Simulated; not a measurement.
# TlO4H8, PBE: a self-consistent calculation at fixed positions

Program: an electronic-structure code (development build), plane waves with its own PAW datasets. The system is an isolated atom, molecule or cluster in a periodic box.

## Input

Lengths are in Å, energies in eV and positions fractional. Keys for the starting density, mixing and convergence are left out.

```yaml
crystal:
  lattice:
    - [13.658123, 0.0, 0.0]
    - [0.0, 13.658123, 0.0]
    - [0.0, 0.0, 13.658123]
  atoms:
    - { symbol: Tl, position: [0.5, 0.5, 0.5] }
    - { symbol: O, position: [0.589688005, 0.589688005, 0.589688005] }
    - { symbol: H, position: [0.59109502, 0.59109502, 0.66068013] }
    - { symbol: H, position: [0.637485093, 0.637485093, 0.567899983] }
    - { symbol: O, position: [0.589688005, 0.410311995, 0.410311995] }
    - { symbol: H, position: [0.637485093, 0.362514907, 0.432100017] }
    - { symbol: H, position: [0.59109502, 0.40890498, 0.33931987] }
    - { symbol: O, position: [0.410311995, 0.589688005, 0.410311995] }
    - { symbol: H, position: [0.362514907, 0.637485093, 0.432100017] }
    - { symbol: H, position: [0.40890498, 0.59109502, 0.33931987] }
    - { symbol: O, position: [0.410311995, 0.410311995, 0.589688005] }
    - { symbol: H, position: [0.40890498, 0.40890498, 0.66068013] }
    - { symbol: H, position: [0.362514907, 0.362514907, 0.567899983] }
kpoints:
  mp_grid: { grid: [1, 1, 1], shift: [0.0, 0.0, 0.0] }
magnetization:
  spin_polarized: false
scf:
  occupations: { method: fermi_dirac }
  lower_state_search: "off"
hamiltonian:
  pseudopotentials: { kind: paw }
  xc: pbe
total_charge: 1
basis:
  ecutwfc: 420
```

## Result

- Free energy: -13833.6507 eV per cell, -1064.1270 eV per atom (its zero depends on the PAW datasets)
- Energy extrapolated to zero smearing: -13833.6507 eV per cell
- Valence electrons: 44
- k-points at the start of the run: 1
- Spin: not polarised

Electrons near each atom are the smooth valence density's integral over a sphere (radii in Å: Tl 1.40, O 0.95, H 0.66). The spheres may overlap, only waves up to 11 Å⁻¹ are summed, and the values aren't ionic charges.

| Atom | Electrons |
|---|---|
| Tl 1 | 11.63 |
| O 2 | 6.03 |
| H 3 | 1.03 |
| H 4 | 1.03 |
| O 5 | 6.03 |
| H 6 | 1.03 |
| H 7 | 1.03 |
| O 8 | 6.03 |
| H 9 | 1.03 |
| H 10 | 1.03 |
| O 11 | 6.03 |
| H 12 | 1.03 |
| H 13 | 1.03 |

Long-wave Fourier components of the smooth valence density, as its integral over the cell times exp(-iG·r), in electrons:

| h k l | d, Å | Re | Im |
|---|---|---|---|
| 0 0 1 | 13.658 | -37.6 | 0.00 |
| 0 1 0 | 13.658 | -37.7 | 0.00 |
| 1 0 0 | 13.658 | -37.7 | 0.00 |
| 0 1 1 | 9.658 | 32.4 | 0.00 |
| 0 1 -1 | 9.658 | 32.4 | 0.00 |
| 1 0 1 | 9.658 | 32.4 | 0.00 |
| 1 0 -1 | 9.658 | 32.4 | 0.00 |
| 1 1 0 | 9.658 | 32.6 | 0.00 |
| 1 -1 0 | 9.658 | 32.6 | 0.00 |
| 1 1 1 | 7.886 | -28.2 | -5.00 |
| 1 1 -1 | 7.886 | -28.2 | 5.00 |
| 1 -1 1 | 7.886 | -28.2 | 5.00 |
| 1 -1 -1 | 7.886 | -28.2 | -5.00 |
| 0 0 2 | 6.829 | 22.0 | 0.00 |

This state isn't known to be the ground state.
